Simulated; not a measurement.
# K2Au2Sb2Ga4Ba, PBE: a self-consistent calculation at fixed positions

Program: an electronic-structure code (development build), plane waves with its own PAW datasets. The cell is a stack of two films. It was generated, and needn't be a real material.

## Input

Lengths are in Å, energies in eV and positions fractional. Keys for the starting density, mixing and convergence are left out.

```yaml
crystal:
  lattice:
    - [4.514453, -0.002627, 1.4e-05]
    - [1.116328, 9.546401, 0.004899]
    - [2.4e-05, 0.003918, 7.633036]
  atoms:
    - { symbol: K, position: [0.412447, 0.142401, 0.285484] }
    - { symbol: K, position: [0.459327, 0.640756, 0.262848] }
    - { symbol: Au, position: [0.952952, 0.866588, 0.482153] }
    - { symbol: Au, position: [0.951403, 0.383526, 0.078031] }
    - { symbol: Sb, position: [0.912598, 0.390453, 0.492864] }
    - { symbol: Sb, position: [0.938956, 0.892075, 0.092669] }
    - { symbol: Ga, position: [0.818997, 0.830916, 0.740517] }
    - { symbol: Ga, position: [0.206226, 0.030448, 0.914324] }
    - { symbol: Ga, position: [0.962841, 0.514516, 0.694344] }
    - { symbol: Ga, position: [0.293751, 0.904138, 0.627691] }
    - { symbol: Ba, position: [0.602627, 0.218682, 0.675594] }
kpoints:
  mp_grid: { grid: [4, 2, 3], shift: [0.5, 0.5, 0.5] }
magnetization:
  spin_polarized: false
scf:
  occupations: { method: fermi_dirac }
  lower_state_search: "off"
hamiltonian:
  pseudopotentials: { kind: paw }
  xc: pbe
basis:
  ecutwfc: 420
```

## Result

- Free energy: -63417.5019 eV per cell, -5765.2274 eV per atom (its zero depends on the PAW datasets)
- Energy extrapolated to zero smearing: -63417.4382 eV per cell
- Valence electrons: 148
- k-points at the start of the run: 12
- Spin: not polarised

Electrons near each atom are the smooth valence density's integral over a sphere (radii in Å: K 1.40, Au 1.40, Sb 1.40, Ga 1.40, Ba 1.40). The spheres may overlap, only waves up to 11 Å⁻¹ are summed, and the values aren't ionic charges.

| Atom | Electrons |
|---|---|
| K 1 | 7.89 |
| K 2 | 7.83 |
| Au 3 | 18.51 |
| Au 4 | 17.69 |
| Sb 5 | 13.80 |
| Sb 6 | 13.22 |
| Ga 7 | 12.59 |
| Ga 8 | 12.14 |
| Ga 9 | 12.51 |
| Ga 10 | 13.19 |
| Ba 11 | 7.52 |

Long-wave Fourier components of the smooth valence density, as its integral over the cell times exp(-iG·r), in electrons:

| h k l | d, Å | Re | Im |
|---|---|---|---|
| 0 1 0 | 9.547 | 16.4 | 9.21 |
| 0 0 1 | 7.633 | -13.1 | 11.7 |
| 0 1 1 | 5.965 | -6.39 | -2.16 |
| 0 1 -1 | 5.959 | 9.89 | -19.2 |
| 0 2 0 | 4.774 | 15.5 | 52.1 |
| 1 0 0 | 4.484 | 48.0 | 9.16 |
| 1 1 0 | 4.252 | -10.5 | -10.6 |
| 0 2 1 | 4.049 | 0.25 | -2.64 |
| 0 2 -1 | 4.045 | 15.3 | -18.7 |
| 1 -1 0 | 3.889 | -6.13 | -25.1 |
| 1 0 -1 | 3.867 | 3.42 | -12.8 |
| 1 0 1 | 3.866 | -0.01 | 0.70 |
| 0 0 2 | 3.817 | 8.60 | -26.8 |
| 1 1 1 | 3.715 | -1.95 | -19.4 |

This state isn't known to be the ground state.
